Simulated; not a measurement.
# Ba2FeMoO6, r2SCAN: a self-consistent calculation at fixed positions

Program: an electronic-structure code (development build), plane waves with its own PAW datasets. The cell is strained, with displaced atoms. It was generated, and needn't be a real material.

## Input

Lengths are in Å, energies in eV and positions fractional. Keys for the starting density, mixing and convergence are left out.

```yaml
crystal:
  lattice:
    - [0.009661, 3.989376, 4.036]
    - [4.064192, -0.019583, 4.065243]
    - [4.038211, 3.992638, 0.006399]
  atoms:
    - { symbol: Ba, position: [0.270441, 0.245466, 0.225343] }
    - { symbol: Ba, position: [0.774629, 0.794404, 0.727969] }
    - { symbol: Fe, position: [0.49958, 0.504312, 0.479018] }
    - { symbol: Mo, position: [0.996331, 0.02469, 0.019106] }
    - { symbol: O, position: [0.750693, 0.292998, 0.212996] }
    - { symbol: O, position: [0.236986, 0.736419, 0.258759] }
    - { symbol: O, position: [0.269994, 0.74665, 0.7383] }
    - { symbol: O, position: [0.740179, 0.262056, 0.759983] }
    - { symbol: O, position: [0.224795, 0.233256, 0.780406] }
    - { symbol: O, position: [0.761927, 0.765649, 0.251903] }
kpoints:
  mp_grid: { grid: [4, 4, 4], shift: [0.0, 0.0, 0.5] }
magnetization:
  spin_polarized: false
scf:
  occupations: { method: fermi_dirac }
  lower_state_search: "off"
hamiltonian:
  pseudopotentials: { kind: paw }
  xc: r2scan
basis:
  ecutwfc: 500
```

## Result

- Free energy: -24801.2989 eV per cell, -2480.1299 eV per atom (its zero depends on the PAW datasets)
- Energy extrapolated to zero smearing: -24801.2925 eV per cell
- Valence electrons: 86
- k-points at the start of the run: 32
- Spin: not polarised

Electrons near each atom are the smooth valence density's integral over a sphere (radii in Å: Ba 1.40, Fe 1.40, Mo 1.40, O 0.95). The spheres may overlap, only waves up to 11 Å⁻¹ are summed, and the values aren't ionic charges.

| Atom | Electrons |
|---|---|
| Ba 1 | 7.42 |
| Ba 2 | 7.42 |
| Fe 3 | 15.95 |
| Mo 4 | 13.56 |
| O 5 | 5.78 |
| O 6 | 5.76 |
| O 7 | 5.65 |
| O 8 | 5.69 |
| O 9 | 5.82 |
| O 10 | 5.69 |

Long-wave Fourier components of the smooth valence density, as its integral over the cell times exp(-iG·r), in electrons:

| h k l | d, Å | Re | Im |
|---|---|---|---|
| 0 1 0 | 4.684 | -2.77 | -1.14 |
| 1 1 1 | 4.653 | -3.20 | -3.59 |
| 0 0 1 | 4.644 | -1.23 | -2.87 |
| 1 0 0 | 4.639 | -2.35 | 0.30 |
| 1 1 0 | 4.047 | 22.7 | -0.43 |
| 0 1 1 | 4.046 | 21.8 | -3.37 |
| 1 0 1 | 4.001 | 21.8 | 0.89 |
| 1 2 1 | 2.874 | 14.9 | -1.38 |
| 0 1 -1 | 2.853 | 14.9 | -7.45 |
| 1 -1 0 | 2.851 | 15.5 | 0.76 |
| 1 0 -1 | 2.849 | 15.5 | -0.35 |
| 1 1 2 | 2.839 | 14.5 | -1.83 |
| 2 1 1 | 2.837 | 15.2 | -3.48 |
| 1 2 0 | 2.449 | -11.0 | -0.39 |

This state isn't known to be the ground state.
